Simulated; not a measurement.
# Mg4F8, a composed functional: a self-consistent calculation at fixed positions

Program: an electronic-structure code (development build), plane waves with its own PAW datasets. The cell is a known structure type with other elements put in, at an estimated volume, with no exact symmetry. It was generated, and needn't be a real material.

## Input

Lengths are in Å, energies in eV and positions fractional. Keys for the starting density, mixing and convergence are left out.

```yaml
crystal:
  lattice:
    - [4.78661256, 0.00428626, 1.01e-06]
    - [0.00428626, 4.78997566, 0.00238752]
    - [1.01e-06, 0.00238752, 4.79287918]
  atoms:
    - { symbol: Mg, position: [0.971758, 0.001906, 0.997041] }
    - { symbol: Mg, position: [0.5354, 0.002329, 0.510563] }
    - { symbol: Mg, position: [0.504185, 0.501962, 0.054283] }
    - { symbol: Mg, position: [0.036013, 0.526479, 0.492617] }
    - { symbol: F, position: [0.373114, 0.33956, 0.367991] }
    - { symbol: F, position: [0.140086, 0.645101, 0.837328] }
    - { symbol: F, position: [0.899975, 0.13747, 0.682563] }
    - { symbol: F, position: [0.630638, 0.826678, 0.155099] }
    - { symbol: F, position: [0.657499, 0.653197, 0.685331] }
    - { symbol: F, position: [0.834764, 0.337975, 0.150431] }
    - { symbol: F, position: [0.163838, 0.903402, 0.348229] }
    - { symbol: F, position: [0.373982, 0.144037, 0.821147] }
kpoints:
  mp_grid: { grid: [4, 4, 4], shift: [0.5, 0.5, 0.0] }
magnetization:
  spin_polarized: false
scf:
  occupations: { method: fermi_dirac, width: 0.0992 }
  lower_state_search: "off"
hamiltonian:
  pseudopotentials: { kind: paw }
  xc: { exchange: { rpbe: 0.84, pbe: 0.16 }, correlation: pbesol }
basis:
  ecutwfc: 420
```

## Result

- Free energy: -14221.0449 eV per cell, -1185.0871 eV per atom (its zero depends on the PAW datasets)
- Energy extrapolated to zero smearing: -14221.0449 eV per cell
- Valence electrons: 96
- k-points at the start of the run: 32
- Spin: not polarised

Electrons near each atom are the smooth valence density's integral over a sphere (radii in Å: Mg 1.40, F 0.96). The spheres may overlap, only waves up to 11 Å⁻¹ are summed, and the values aren't ionic charges.

| Atom | Electrons |
|---|---|
| Mg 1 | 10.74 |
| Mg 2 | 10.40 |
| Mg 3 | 10.85 |
| Mg 4 | 9.89 |
| F 5 | 6.87 |
| F 6 | 6.83 |
| F 7 | 6.88 |
| F 8 | 6.88 |
| F 9 | 6.81 |
| F 10 | 6.85 |
| F 11 | 6.82 |
| F 12 | 6.83 |

Long-wave Fourier components of the smooth valence density, as its integral over the cell times exp(-iG·r), in electrons:

| h k l | d, Å | Re | Im |
|---|---|---|---|
| 0 0 1 | 4.793 | -0.15 | 0.25 |
| 0 1 0 | 4.790 | 2.16 | 0.10 |
| 1 0 0 | 4.787 | -1.24 | 1.39 |
| 0 1 1 | 3.390 | -1.89 | 3.34 |
| 1 1 0 | 3.389 | 0.74 | 1.64 |
| 1 0 -1 | 3.387 | 0.05 | 1.00 |
| 1 0 1 | 3.387 | 0.61 | 9.25 |
| 0 1 -1 | 3.386 | -0.46 | -2.08 |
| 1 -1 0 | 3.383 | 2.70 | 1.26 |
| 1 1 1 | 2.768 | 17.4 | -7.74 |
| 1 1 -1 | 2.766 | 22.1 | 0.30 |
| 1 -1 -1 | 2.765 | 17.5 | 3.16 |
| 1 -1 1 | 2.763 | 15.5 | -0.29 |
| 0 0 2 | 2.396 | 7.04 | -2.88 |

This state isn't known to be the ground state.
